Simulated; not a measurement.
# In2N6Ti8, r2SCAN: a self-consistent calculation at fixed positions

Program: an electronic-structure code (development build), plane waves with its own PAW datasets. The cell is a known structure type with other elements put in, at an estimated volume. It was generated, and needn't be a real material.

## Input

Lengths are in Å, energies in eV and positions fractional. Keys for the starting density, mixing and convergence are left out.

```yaml
crystal:
  lattice:
    - [1.558618, 2.699604, 0.0]
    - [-1.558618, 2.699604, 0.0]
    - [0.0, 0.0, 24.38344]
  atoms:
    - { symbol: In, position: [0.3333, 0.3334, 0.25] }
    - { symbol: In, position: [0.6666, 0.6667, 0.75] }
    - { symbol: "N", position: [0.0, 0.0, 0.0] }
    - { symbol: "N", position: [0.0, 0.0, 0.5] }
    - { symbol: Ti, position: [0.0, 0.0, 0.1547] }
    - { symbol: Ti, position: [0.0, 0.0, 0.6547] }
    - { symbol: Ti, position: [0.0, 0.0, 0.3453] }
    - { symbol: Ti, position: [0.0, 0.0, 0.8453] }
    - { symbol: Ti, position: [0.3333, 0.3334, 0.0542] }
    - { symbol: Ti, position: [0.6666, 0.6667, 0.5542] }
    - { symbol: Ti, position: [0.3333, 0.3334, 0.4458] }
    - { symbol: Ti, position: [0.6667, 0.6667, 0.9458] }
    - { symbol: "N", position: [0.6667, 0.6666, 0.10496] }
    - { symbol: "N", position: [0.3334, 0.3333, 0.60496] }
    - { symbol: "N", position: [0.6667, 0.6666, 0.39504] }
    - { symbol: "N", position: [0.3333, 0.3333, 0.89504] }
kpoints:
  mp_grid: { grid: [7, 7, 1], shift: [0.0, 0.0, 0.5] }
magnetization:
  spin_polarized: false
scf:
  occupations: { method: fermi_dirac, width: 0.035 }
  lower_state_search: "off"
hamiltonian:
  pseudopotentials: { kind: paw }
  xc: r2scan
basis:
  ecutwfc: 500
```

## Result

- Free energy: -33591.5522 eV per cell, -2099.4720 eV per atom (its zero depends on the PAW datasets)
- Energy extrapolated to zero smearing: -33591.5419 eV per cell
- Valence electrons: 152
- k-points at the start of the run: 25
- Spin: not polarised

Electrons near each atom are the smooth valence density's integral over a sphere (radii in Å: In 1.40, N 1.02, Ti 1.40). The spheres may overlap, only waves up to 11 Å⁻¹ are summed, and the values aren't ionic charges.

| Atom | Electrons |
|---|---|
| In 1 | 11.68 |
| In 2 | 11.68 |
| N 3 | 4.90 |
| N 4 | 4.90 |
| Ti 5 | 11.02 |
| Ti 6 | 11.02 |
| Ti 7 | 11.02 |
| Ti 8 | 11.02 |
| Ti 9 | 11.12 |
| Ti 10 | 11.12 |
| Ti 11 | 11.12 |
| Ti 12 | 11.12 |
| N 13 | 4.95 |
| N 14 | 4.95 |
| N 15 | 4.95 |
| N 16 | 4.95 |

Long-wave Fourier components of the smooth valence density, as its integral over the cell times exp(-iG·r), in electrons:

| h k l | d, Å | Re | Im |
|---|---|---|---|
| 0 0 2 | 12.192 | 8.64 | 0.00 |
| 0 0 4 | 6.096 | -6.44 | 0.00 |
| 0 0 6 | 4.064 | -5.88 | 0.00 |
| 0 0 8 | 3.048 | 5.03 | 0.00 |
| 0 1 0 | 2.700 | 6.37 | 0.00 |
| 1 0 0 | 2.700 | 6.38 | 0.00 |
| 1 1 0 | 2.700 | 6.38 | 0.00 |
| 0 1 1 | 2.683 | -12.9 | 0.01 |
| 0 1 -1 | 2.683 | 12.9 | -0.01 |
| 1 0 1 | 2.683 | -12.9 | 0.00 |
| 1 0 -1 | 2.683 | 12.9 | 0.01 |
| 1 1 1 | 2.683 | 12.9 | 0.00 |
| 1 1 -1 | 2.683 | -12.9 | 0.00 |
| 0 1 2 | 2.636 | -8.16 | 0.00 |

This state isn't known to be the ground state.
